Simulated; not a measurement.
# K2Rh2Cl6, PBE: a self-consistent calculation at fixed positions

Program: an electronic-structure code (development build), plane waves with its own PAW datasets. The cell is a known structure type with other elements put in, then strained and with its atoms displaced. It was generated, and needn't be a real material.

## Input

Lengths are in Å, energies in eV and positions fractional. Keys for the starting density, mixing and convergence are left out.

```yaml
crystal:
  lattice:
    - [7.260154, 0.029267, 0.122426]
    - [-3.604731, 6.132198, 0.044254]
    - [0.10253, 0.101991, 5.936065]
  atoms:
    - { symbol: K, position: [0.33346, 0.662889, 0.75617] }
    - { symbol: K, position: [0.670274, 0.336265, 0.250106] }
    - { symbol: Rh, position: [0.009737, 0.995084, 0.99404] }
    - { symbol: Rh, position: [0.023005, 0.017771, 0.513825] }
    - { symbol: Cl, position: [0.147199, 0.833584, 0.23823] }
    - { symbol: Cl, position: [0.317167, 0.166701, 0.743165] }
    - { symbol: Cl, position: [0.150148, 0.291551, 0.266651] }
    - { symbol: Cl, position: [0.837544, 0.152171, 0.742051] }
    - { symbol: Cl, position: [0.69219, 0.849871, 0.251096] }
    - { symbol: Cl, position: [0.838724, 0.679546, 0.750538] }
kpoints:
  mp_grid: { grid: [3, 3, 3], shift: [0.5, 0.5, 0.0] }
magnetization:
  spin_polarized: false
scf:
  occupations: { method: fermi_dirac, width: 0.1166 }
  lower_state_search: "off"
hamiltonian:
  pseudopotentials: { kind: paw }
  xc: pbe
basis:
  ecutwfc: 420
```

## Result

- Free energy: -22367.5524 eV per cell, -2236.7552 eV per atom (its zero depends on the PAW datasets)
- Energy extrapolated to zero smearing: -22367.3829 eV per cell
- Valence electrons: 94
- k-points at the start of the run: 14
- Spin: not polarised

Electrons near each atom are the smooth valence density's integral over a sphere (radii in Å: K 1.40, Rh 1.40, Cl 1.28). The spheres may overlap, only waves up to 11 Å⁻¹ are summed, and the values aren't ionic charges.

| Atom | Electrons |
|---|---|
| K 1 | 7.77 |
| K 2 | 7.77 |
| Rh 3 | 16.21 |
| Rh 4 | 16.36 |
| Cl 5 | 6.25 |
| Cl 6 | 6.30 |
| Cl 7 | 6.35 |
| Cl 8 | 6.23 |
| Cl 9 | 6.21 |
| Cl 10 | 6.24 |

Long-wave Fourier components of the smooth valence density, as its integral over the cell times exp(-iG·r), in electrons:

| h k l | d, Å | Re | Im |
|---|---|---|---|
| 1 0 0 | 6.269 | 31.5 | -2.23 |
| 1 -1 0 | 6.229 | 31.8 | -2.01 |
| 0 1 0 | 6.144 | 31.0 | -1.60 |
| 0 0 1 | 5.931 | -0.42 | 1.87 |
| 1 0 1 | 4.412 | 4.02 | 1.60 |
| 0 1 1 | 4.342 | -3.28 | 4.02 |
| 1 -1 1 | 4.321 | -4.58 | 0.11 |
| 1 -1 -1 | 4.270 | 3.31 | -2.94 |
| 1 0 -1 | 4.211 | -4.13 | 0.34 |
| 0 1 -1 | 4.196 | 3.38 | 2.61 |
| 2 -1 0 | 3.628 | 27.0 | -4.93 |
| 1 1 0 | 3.578 | 26.9 | -3.15 |
| 1 -2 0 | 3.556 | 27.2 | 1.49 |
| 2 -1 1 | 3.143 | 0.11 | 1.50 |

This state isn't known to be the ground state.
